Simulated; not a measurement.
# TiLi2O2, PBE with spin-orbit coupling: a self-consistent calculation at fixed positions

Program: an electronic-structure code (development build), plane waves with its own PAW datasets. The cell is a known structure type with other elements put in, at an estimated volume. It was generated, and needn't be a real material.

## Input

Lengths are in Å, energies in eV and positions fractional. Keys for the starting density, mixing and convergence are left out.

```yaml
crystal:
  lattice:
    - [0.0, 2.965672, 0.0]
    - [3.728273, 0.0, 0.0]
    - [1.864137, 1.482836, -4.662335]
  atoms:
    - { symbol: Ti, position: [0.0, 0.0, 0.0], spin: 1, spin_axis: [0.73018, -0.01291, 0.68314] }
    - { symbol: Li, position: [0.265, 0.265, 0.47] }
    - { symbol: Li, position: [0.735, 0.735, 0.53] }
    - { symbol: O, position: [0.643, 0.143, 0.714] }
    - { symbol: O, position: [0.357, 0.857, 0.286] }
kpoints:
  mp_grid: { grid: [6, 5, 4], shift: [0.5, 0.5, 0.5] }
magnetization:
  noncollinear: true
  spin_orbit: true
scf:
  occupations: { method: methfessel_paxton, width: 0.0148 }
hamiltonian:
  pseudopotentials: { kind: paw_fr }
  xc: pbe
basis:
  ecutwfc: 420
```

## Result

- Free energy: -4048.9281 eV per cell, -809.7856 eV per atom (its zero depends on the PAW datasets)
- Energy extrapolated to zero smearing: -4048.9281 eV per cell
- Valence electrons: 30
- k-points at the start of the run: 60
- Spin: spinor wavefunctions
- Total spin moment of the cell: about (0.6, 0.0, 0.6) μB

Electrons near each atom are the smooth valence density's integral over a sphere (radii in Å: Ti 1.40, Li 1.40, O 0.95). The spheres may overlap, only waves up to 11 Å⁻¹ are summed, and the values aren't ionic charges. The spin moments are the program's own, under a smooth weight round each atom that overlaps its neighbours', so an atom can show some of a neighbour's spin and they needn't add up to the total.

| Atom | Electrons | Spin moment (x, y, z), μB |
|---|---|---|
| Ti 1 | 11.47 | 0.41, -0.01, 0.38 |
| Li 2 | 4.00 | 0.02, 0.00, 0.02 |
| Li 3 | 4.00 | 0.02, 0.00, 0.02 |
| O 4 | 5.77 | 0.05, 0.00, 0.05 |
| O 5 | 5.77 | 0.05, 0.00, 0.05 |

Long-wave Fourier components of the smooth valence density, as its integral over the cell times exp(-iG·r), in electrons:

| h k l | d, Å | Re | Im |
|---|---|---|---|
| 0 0 1 | 4.662 | 2.46 | 0.00 |
| 0 1 1 | 3.462 | 13.6 | 0.00 |
| 0 1 0 | 3.462 | 13.6 | 0.00 |
| 1 0 0 | 2.826 | 1.27 | 0.00 |
| 1 0 1 | 2.826 | 1.27 | 0.00 |
| 0 1 2 | 2.387 | -0.04 | 0.00 |
| 0 1 -1 | 2.387 | -0.04 | 0.00 |
| 0 0 2 | 2.331 | 2.31 | 0.00 |
| 1 1 1 | 2.321 | 1.72 | 0.00 |
| 1 -1 0 | 2.321 | 1.72 | 0.00 |
| 1 0 2 | 2.146 | 12.3 | 0.00 |
| 1 0 -1 | 2.146 | 12.3 | 0.00 |
| 1 1 2 | 2.078 | 3.49 | 0.00 |
| 1 -1 -1 | 2.078 | 3.49 | 0.00 |

A later search on this cell and these settings reached a state 1.3 meV per atom lower, so the state above isn't the ground state.
